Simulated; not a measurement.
# TiScGd2Si2, a composed functional: a self-consistent calculation at fixed positions

Program: an electronic-structure code (development build), plane waves with its own PAW datasets. The cell is a crystal's, with a point defect. It was generated, and needn't be a real material.

## Input

Lengths are in Å, energies in eV and positions fractional. Keys for the starting density, mixing and convergence are left out.

```yaml
crystal:
  lattice:
    - [3.809855, 0.084366, -0.115672]
    - [0.084366, 4.074998, 0.008698]
    - [-0.218422, 0.016424, 7.855816]
  atoms:
    - { symbol: Ti, position: [0.76521, 0.236653, 0.014214] }
    - { symbol: Sc, position: [0.211596, 0.739004, 0.980464] }
    - { symbol: Gd, position: [0.279348, 0.246979, 0.636734] }
    - { symbol: Gd, position: [0.710308, 0.799621, 0.334662] }
    - { symbol: Si, position: [0.284982, 0.280741, 0.259613] }
    - { symbol: Si, position: [0.762391, 0.742367, 0.744305] }
kpoints:
  mp_grid: { grid: [5, 5, 3], shift: [0.0, 0.5, 0.5] }
magnetization:
  spin_polarized: false
scf:
  occupations: { method: fermi_dirac, width: 0.0159 }
  lower_state_search: standard
hamiltonian:
  pseudopotentials: { kind: paw }
  xc: { exchange: r2scan, correlation: pbesol }
basis:
  ecutwfc: 500
```

## Result

- Free energy: -24635.5560 eV per cell, -4105.9260 eV per atom (its zero depends on the PAW datasets)
- Energy extrapolated to zero smearing: -24635.5523 eV per cell
- Valence electrons: 67
- k-points at the start of the run: 38
- Spin: not polarised

Electrons near each atom are the smooth valence density's integral over a sphere (radii in Å: Ti 1.40, Sc 1.40, Gd 1.40, Si 1.40). The spheres may overlap, only waves up to 11 Å⁻¹ are summed, and the values aren't ionic charges.

| Atom | Electrons |
|---|---|
| Ti 1 | 10.86 |
| Sc 2 | 9.80 |
| Gd 3 | 15.94 |
| Gd 4 | 16.04 |
| Si 5 | 3.65 |
| Si 6 | 3.59 |

Long-wave Fourier components of the smooth valence density, as its integral over the cell times exp(-iG·r), in electrons:

| h k l | d, Å | Re | Im |
|---|---|---|---|
| 0 0 1 | 7.846 | 1.61 | -1.47 |
| 0 1 0 | 4.072 | 3.92 | -1.57 |
| 0 0 2 | 3.923 | 3.74 | -1.02 |
| 1 0 0 | 3.803 | -3.11 | 1.05 |
| 0 1 1 | 3.623 | 12.2 | -1.82 |
| 0 1 -1 | 3.605 | -15.8 | 4.00 |
| 1 0 -1 | 3.503 | -11.7 | 1.47 |
| 1 0 1 | 3.346 | 22.0 | 4.46 |
| 1 1 0 | 2.841 | -9.28 | 4.50 |
| 0 1 2 | 2.834 | -21.8 | -1.84 |
| 0 1 -2 | 2.817 | 19.4 | -6.41 |
| 1 0 -2 | 2.813 | 18.8 | -2.06 |
| 1 -1 0 | 2.721 | 7.09 | 3.20 |
| 1 1 -1 | 2.705 | 23.8 | -0.78 |

This state isn't known to be the ground state.
